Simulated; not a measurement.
# S4Sn4, RPBE: a self-consistent calculation at fixed positions

Program: an electronic-structure code (development build), plane waves with its own PAW datasets. The cell is a known structure type with other elements put in, at an estimated volume. It was generated, and needn't be a real material.

## Input

Lengths are in Å, energies in eV and positions fractional. Keys for the starting density, mixing and convergence are left out.

```yaml
crystal:
  lattice:
    - [10.995554, 0.0, 0.0]
    - [0.0, 4.034271, 0.0]
    - [0.0, 0.0, 4.294236]
  atoms:
    - { symbol: S, position: [0.357, 0.25, 0.016] }
    - { symbol: S, position: [0.143, 0.75, 0.516] }
    - { symbol: S, position: [0.857, 0.25, 0.484] }
    - { symbol: S, position: [0.643, 0.75, 0.984] }
    - { symbol: Sn, position: [0.123, 0.25, 0.091] }
    - { symbol: Sn, position: [0.377, 0.75, 0.591] }
    - { symbol: Sn, position: [0.623, 0.25, 0.409] }
    - { symbol: Sn, position: [0.877, 0.75, 0.909] }
kpoints:
  mp_grid: { grid: [2, 5, 4], shift: [0.0, 0.5, 0.0] }
magnetization:
  spin_polarized: false
scf:
  occupations: { method: fermi_dirac, width: 0.1228 }
  lower_state_search: "off"
hamiltonian:
  pseudopotentials: { kind: paw }
  xc: rpbe
basis:
  ecutwfc: 420
```

## Result

- Free energy: -27756.4788 eV per cell, -3469.5598 eV per atom (its zero depends on the PAW datasets)
- Energy extrapolated to zero smearing: -27756.4751 eV per cell
- Valence electrons: 80
- k-points at the start of the run: 18
- Spin: not polarised

Electrons near each atom are the smooth valence density's integral over a sphere (radii in Å: S 1.32, Sn 1.40). The spheres may overlap, only waves up to 11 Å⁻¹ are summed, and the values aren't ionic charges.

| Atom | Electrons |
|---|---|
| S 1 | 5.31 |
| S 2 | 5.31 |
| S 3 | 5.31 |
| S 4 | 5.31 |
| Sn 5 | 12.07 |
| Sn 6 | 12.07 |
| Sn 7 | 12.07 |
| Sn 8 | 12.07 |

Long-wave Fourier components of the smooth valence density, as its integral over the cell times exp(-iG·r), in electrons:

| h k l | d, Å | Re | Im |
|---|---|---|---|
| 2 0 0 | 5.498 | -2.94 | 0.00 |
| 1 0 1 | 4.000 | 14.5 | 0.00 |
| 1 0 -1 | 4.000 | 14.5 | 0.00 |
| 2 0 1 | 3.384 | -17.9 | 0.00 |
| 2 0 -1 | 3.384 | 17.9 | 0.00 |
| 2 1 0 | 3.252 | -22.8 | 0.00 |
| 2 -1 0 | 3.252 | 22.8 | 0.00 |
| 0 1 1 | 2.940 | -18.1 | 0.00 |
| 0 1 -1 | 2.940 | 18.1 | 0.00 |
| 1 1 1 | 2.841 | -25.7 | 0.00 |
| 1 1 -1 | 2.841 | -25.7 | 0.00 |
| 1 -1 1 | 2.841 | 25.7 | 0.00 |
| 1 -1 -1 | 2.841 | 25.7 | 0.00 |
| 3 0 1 | 2.788 | -8.88 | 0.00 |

This state isn't known to be the ground state.
